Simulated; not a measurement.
# Cd4Au4Eu4, PBE: a self-consistent calculation at fixed positions

Program: an electronic-structure code (development build), plane waves with its own PAW datasets. The cell is strained, with displaced atoms. It was generated, and needn't be a real material.

## Input

Lengths are in Å, energies in eV and positions fractional. Keys for the starting density, mixing and convergence are left out.

```yaml
crystal:
  lattice:
    - [7.620424, 0.000509, -0.010454]
    - [0.000303, 4.541215, 0.002303]
    - [-0.012162, 0.00449, 8.837672]
  atoms:
    - { symbol: Cd, position: [0.124104, 0.27982, 0.057101] }
    - { symbol: Cd, position: [0.367751, 0.746702, 0.559987] }
    - { symbol: Cd, position: [0.629885, 0.242621, 0.444304] }
    - { symbol: Cd, position: [0.852467, 0.711187, 0.935572] }
    - { symbol: Au, position: [0.264058, 0.209665, 0.375941] }
    - { symbol: Au, position: [0.235291, 0.738595, 0.889252] }
    - { symbol: Au, position: [0.764709, 0.26461, 0.125643] }
    - { symbol: Au, position: [0.704226, 0.761844, 0.621089] }
    - { symbol: Eu, position: [0.015235, 0.245392, 0.689691] }
    - { symbol: Eu, position: [0.475192, 0.759257, 0.185251] }
    - { symbol: Eu, position: [0.54276, 0.2335, 0.822033] }
    - { symbol: Eu, position: [0.947897, 0.762573, 0.30408] }
kpoints:
  mp_grid: { grid: [3, 4, 2], shift: [0.0, 0.5, 0.0] }
magnetization:
  spin_polarized: false
scf:
  occupations: { method: fermi_dirac }
  lower_state_search: "off"
hamiltonian:
  pseudopotentials: { kind: paw }
  xc: pbe
basis:
  ecutwfc: 420
```

## Result

- Free energy: -120661.2683 eV per cell, -10055.1057 eV per atom (its zero depends on the PAW datasets)
- Energy extrapolated to zero smearing: -120659.4710 eV per cell
- Valence electrons: 224
- k-points at the start of the run: 12
- Spin: not polarised

Electrons near each atom are the smooth valence density's integral over a sphere (radii in Å: Cd 1.40, Au 1.40, Eu 1.40). The spheres may overlap, only waves up to 11 Å⁻¹ are summed, and the values aren't ionic charges.

| Atom | Electrons |
|---|---|
| Cd 1 | 18.80 |
| Cd 2 | 18.81 |
| Cd 3 | 18.81 |
| Cd 4 | 18.81 |
| Au 5 | 17.83 |
| Au 6 | 17.84 |
| Au 7 | 17.90 |
| Au 8 | 17.91 |
| Eu 9 | 14.66 |
| Eu 10 | 14.69 |
| Eu 11 | 14.69 |
| Eu 12 | 14.69 |

Long-wave Fourier components of the smooth valence density, as its integral over the cell times exp(-iG·r), in electrons:

| h k l | d, Å | Re | Im |
|---|---|---|---|
| 0 0 1 | 8.838 | 2.43 | -0.70 |
| 1 0 0 | 7.620 | -4.35 | 6.08 |
| 1 0 -1 | 5.779 | 30.6 | 2.14 |
| 1 0 1 | 5.763 | 28.9 | -1.43 |
| 0 1 0 | 4.541 | -0.73 | 0.31 |
| 0 0 2 | 4.419 | 16.3 | 0.25 |
| 0 1 1 | 4.041 | -29.4 | -2.35 |
| 0 1 -1 | 4.037 | 6.67 | 2.61 |
| 1 1 0 | 3.901 | -5.09 | -7.90 |
| 1 -1 0 | 3.901 | -6.98 | 2.83 |
| 1 0 -2 | 3.827 | -20.3 | -5.28 |
| 1 0 2 | 3.818 | 13.9 | -3.23 |
| 2 0 0 | 3.810 | -18.2 | -3.34 |
| 1 -1 -1 | 3.572 | -0.11 | 2.11 |

This state isn't known to be the ground state.
